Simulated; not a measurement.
# Ru4Hf4, r2SCAN: a self-consistent calculation at fixed positions

Program: an electronic-structure code (development build), plane waves with its own PAW datasets. The cell is a known structure type with other elements put in, at an estimated volume. It was generated, and needn't be a real material.

## Input

Lengths are in Å, energies in eV and positions fractional. Keys for the starting density, mixing and convergence are left out.

```yaml
crystal:
  lattice:
    - [5.054823, 0.0, 0.0]
    - [0.0, 5.054823, 0.0]
    - [0.0, 0.0, 5.054823]
  atoms:
    - { symbol: Ru, position: [0.845, 0.845, 0.845] }
    - { symbol: Ru, position: [0.655, 0.155, 0.345] }
    - { symbol: Ru, position: [0.345, 0.655, 0.155] }
    - { symbol: Ru, position: [0.155, 0.345, 0.655] }
    - { symbol: Hf, position: [0.155, 0.155, 0.155] }
    - { symbol: Hf, position: [0.345, 0.845, 0.655] }
    - { symbol: Hf, position: [0.655, 0.345, 0.845] }
    - { symbol: Hf, position: [0.845, 0.655, 0.345] }
kpoints:
  mp_grid: { grid: [4, 4, 4], shift: [0.0, 0.0, 0.0] }
magnetization:
  spin_polarized: false
scf:
  occupations: { method: gaussian, width: 0.0363 }
  lower_state_search: "off"
hamiltonian:
  pseudopotentials: { kind: paw }
  xc: r2scan
basis:
  ecutwfc: 500
```

## Result

- Free energy: -86498.4116 eV per cell, -10812.3014 eV per atom (its zero depends on the PAW datasets)
- Energy extrapolated to zero smearing: -86498.4109 eV per cell
- Valence electrons: 168
- k-points at the start of the run: 11
- Spin: not polarised

Electrons near each atom are the smooth valence density's integral over a sphere (radii in Å: Ru 1.40, Hf 1.40). The spheres may overlap, only waves up to 11 Å⁻¹ are summed, and the values aren't ionic charges.

| Atom | Electrons |
|---|---|
| Ru 1 | 15.48 |
| Ru 2 | 15.48 |
| Ru 3 | 15.48 |
| Ru 4 | 15.48 |
| Hf 5 | 24.36 |
| Hf 6 | 24.36 |
| Hf 7 | 24.36 |
| Hf 8 | 24.36 |

Long-wave Fourier components of the smooth valence density, as its integral over the cell times exp(-iG·r), in electrons:

| h k l | d, Å | Re | Im |
|---|---|---|---|
| 0 1 1 | 3.574 | 0.00 | -15.1 |
| 0 1 -1 | 3.574 | 0.00 | -15.1 |
| 1 0 1 | 3.574 | 0.00 | -15.1 |
| 1 0 -1 | 3.574 | 0.00 | 15.1 |
| 1 1 0 | 3.574 | 0.00 | -15.1 |
| 1 -1 0 | 3.574 | 0.00 | -15.1 |
| 1 1 1 | 2.918 | 18.8 | 17.3 |
| 1 1 -1 | 2.918 | 18.8 | -17.3 |
| 1 -1 1 | 2.918 | 18.8 | -17.3 |
| 1 -1 -1 | 2.918 | 18.8 | 17.3 |
| 0 0 2 | 2.527 | -34.6 | 0.00 |
| 0 2 0 | 2.527 | -34.6 | 0.00 |
| 2 0 0 | 2.527 | -34.6 | 0.00 |
| 0 1 2 | 2.261 | 0.00 | -14.5 |

This state isn't known to be the ground state.
